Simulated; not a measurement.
# S8Hg2Sn2Ag4, a composed functional: a self-consistent calculation at fixed positions

Program: an electronic-structure code (development build), plane waves with its own PAW datasets. The cell is a known structure type with other elements put in, at an estimated volume. It was generated, and needn't be a real material.

## Input

Lengths are in Å, energies in eV and positions fractional. Keys for the starting density, mixing and convergence are left out.

```yaml
crystal:
  lattice:
    - [8.295902, 0.0, 0.0]
    - [0.0, 7.196776, 0.0]
    - [0.0, 0.0, 6.853703]
  atoms:
    - { symbol: S, position: [0.0, 0.637, 0.148] }
    - { symbol: S, position: [0.5, 0.363, 0.648] }
    - { symbol: Hg, position: [0.0, 0.6398, 0.53] }
    - { symbol: Hg, position: [0.5, 0.3602, 0.03] }
    - { symbol: S, position: [0.256, 0.178, 0.13] }
    - { symbol: S, position: [0.244, 0.822, 0.63] }
    - { symbol: S, position: [0.744, 0.178, 0.13] }
    - { symbol: S, position: [0.756, 0.822, 0.63] }
    - { symbol: Sn, position: [0.0, 0.339, 0.03] }
    - { symbol: Sn, position: [0.5, 0.661, 0.53] }
    - { symbol: Ag, position: [0.2505, 0.1579, 0.502] }
    - { symbol: Ag, position: [0.2495, 0.8421, 0.002] }
    - { symbol: Ag, position: [0.7495, 0.1579, 0.502] }
    - { symbol: Ag, position: [0.7505, 0.8421, 0.002] }
    - { symbol: S, position: [0.0, 0.32, 0.663] }
    - { symbol: S, position: [0.5, 0.68, 0.163] }
kpoints:
  mp_grid: { grid: [2, 3, 3], shift: [0.0, 0.5, 0.5] }
magnetization:
  spin_polarized: false
scf:
  occupations: { method: fermi_dirac }
  lower_state_search: "off"
hamiltonian:
  pseudopotentials: { kind: paw }
  xc: { exchange: slater, correlation: pbe }
basis:
  ecutwfc: 420
```

## Result

- Free energy: -74944.1029 eV per cell, -4684.0064 eV per atom (its zero depends on the PAW datasets)
- Energy extrapolated to zero smearing: -74944.0953 eV per cell
- Valence electrons: 192
- k-points at the start of the run: 8
- Spin: not polarised

Electrons near each atom are the smooth valence density's integral over a sphere (radii in Å: S 1.32, Hg 1.40, Sn 1.40, Ag 1.40). The spheres may overlap, only waves up to 11 Å⁻¹ are summed, and the values aren't ionic charges.

| Atom | Electrons |
|---|---|
| S 1 | 5.27 |
| S 2 | 5.27 |
| Hg 3 | 18.62 |
| Hg 4 | 18.62 |
| S 5 | 5.23 |
| S 6 | 5.23 |
| S 7 | 5.23 |
| S 8 | 5.23 |
| Sn 9 | 12.32 |
| Sn 10 | 12.32 |
| Ag 11 | 17.95 |
| Ag 12 | 17.95 |
| Ag 13 | 17.95 |
| Ag 14 | 17.95 |
| S 15 | 5.22 |
| S 16 | 5.22 |

Long-wave Fourier components of the smooth valence density, as its integral over the cell times exp(-iG·r), in electrons:

| h k l | d, Å | Re | Im |
|---|---|---|---|
| 0 1 0 | 7.197 | -0.14 | 0.00 |
| 1 1 0 | 5.436 | 0.00 | 6.35 |
| 1 -1 0 | 5.436 | 0.00 | -6.35 |
| 1 0 1 | 5.284 | -10.6 | 3.10 |
| 1 0 -1 | 5.284 | -10.6 | -3.10 |
| 0 1 1 | 4.963 | -6.85 | 8.12 |
| 0 1 -1 | 4.963 | 6.85 | 8.12 |
| 1 1 1 | 4.259 | 7.38 | -0.24 |
| 1 1 -1 | 4.259 | 7.38 | 0.24 |
| 1 -1 1 | 4.259 | 7.38 | -0.24 |
| 1 -1 -1 | 4.259 | 7.38 | 0.24 |
| 2 0 0 | 4.148 | -9.97 | 0.00 |
| 0 2 0 | 3.598 | -49.3 | 0.00 |
| 2 1 0 | 3.594 | -71.7 | 0.00 |

This state isn't known to be the ground state.
